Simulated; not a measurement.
# Mo4Ta4N3, r2SCAN: a self-consistent calculation at fixed positions

Program: an electronic-structure code (development build), plane waves with its own PAW datasets. The cell is a crystal's, with a point defect. It was generated, and needn't be a real material.

## Input

Lengths are in Å, energies in eV and positions fractional. Keys for the starting density, mixing and convergence are left out.

```yaml
crystal:
  lattice:
    - [6.224038, 0.08861, -0.015587]
    - [0.044305, 3.161764, 0.075484]
    - [3.092289, 0.235403, 7.995827]
  atoms:
    - { symbol: Mo, position: [0.044357, 0.497447, 0.906997] }
    - { symbol: Mo, position: [0.55641, 0.50081, 0.898954] }
    - { symbol: Mo, position: [0.200706, 0.990406, 0.105672] }
    - { symbol: Mo, position: [0.704169, 0.002281, 0.093114] }
    - { symbol: Ta, position: [0.324944, 0.505464, 0.334952] }
    - { symbol: Ta, position: [0.816967, 0.507323, 0.339977] }
    - { symbol: Ta, position: [0.413633, 0.980018, 0.666718] }
    - { symbol: Ta, position: [0.915457, 0.991523, 0.667004] }
    - { symbol: "N", position: [0.188068, 0.505365, 0.619008] }
    - { symbol: "N", position: [0.055806, 0.993945, 0.382257] }
    - { symbol: "N", position: [0.556045, 0.020572, 0.374265] }
kpoints:
  mp_grid: { grid: [3, 6, 3], shift: [0.5, 0.0, 0.0] }
magnetization:
  spin_polarized: false
scf:
  occupations: { method: gaussian, width: 0.0159 }
  lower_state_search: "off"
hamiltonian:
  pseudopotentials: { kind: paw }
  xc: r2scan
total_charge: -2
basis:
  ecutwfc: 500
```

## Result

- Free energy: -60770.3514 eV per cell, -5524.5774 eV per atom (its zero depends on the PAW datasets)
- Energy extrapolated to zero smearing: -60770.3509 eV per cell
- Valence electrons: 125
- k-points at the start of the run: 28
- Spin: not polarised

Electrons near each atom are the smooth valence density's integral over a sphere (radii in Å: Mo 1.40, Ta 1.40, N 1.02). The spheres may overlap, only waves up to 11 Å⁻¹ are summed, and the values aren't ionic charges.

| Atom | Electrons |
|---|---|
| Mo 1 | 12.95 |
| Mo 2 | 12.90 |
| Mo 3 | 12.96 |
| Mo 4 | 13.01 |
| Ta 5 | 11.52 |
| Ta 6 | 11.42 |
| Ta 7 | 11.34 |
| Ta 8 | 11.38 |
| N 9 | 5.06 |
| N 10 | 5.08 |
| N 11 | 5.09 |

Long-wave Fourier components of the smooth valence density, as its integral over the cell times exp(-iG·r), in electrons:

| h k l | d, Å | Re | Im |
|---|---|---|---|
| 0 0 1 | 7.997 | 7.71 | -3.22 |
| 1 0 0 | 5.811 | 1.75 | -3.00 |
| 1 0 1 | 5.787 | 0.93 | 5.02 |
| 1 0 -1 | 4.060 | -2.10 | 2.44 |
| 1 0 2 | 4.037 | -3.85 | -0.87 |
| 0 0 2 | 3.998 | -2.97 | 4.10 |
| 0 1 0 | 3.158 | 3.39 | 1.97 |
| 2 0 1 | 3.111 | -3.43 | 1.21 |
| 0 1 1 | 2.986 | -2.81 | -2.71 |
| 2 0 0 | 2.905 | 0.32 | -2.83 |
| 2 0 2 | 2.893 | 3.90 | 1.95 |
| 0 1 -1 | 2.890 | -1.56 | 1.82 |
| 1 0 -2 | 2.852 | 5.29 | 2.67 |
| 1 0 3 | 2.838 | 3.48 | 0.34 |

This state isn't known to be the ground state.
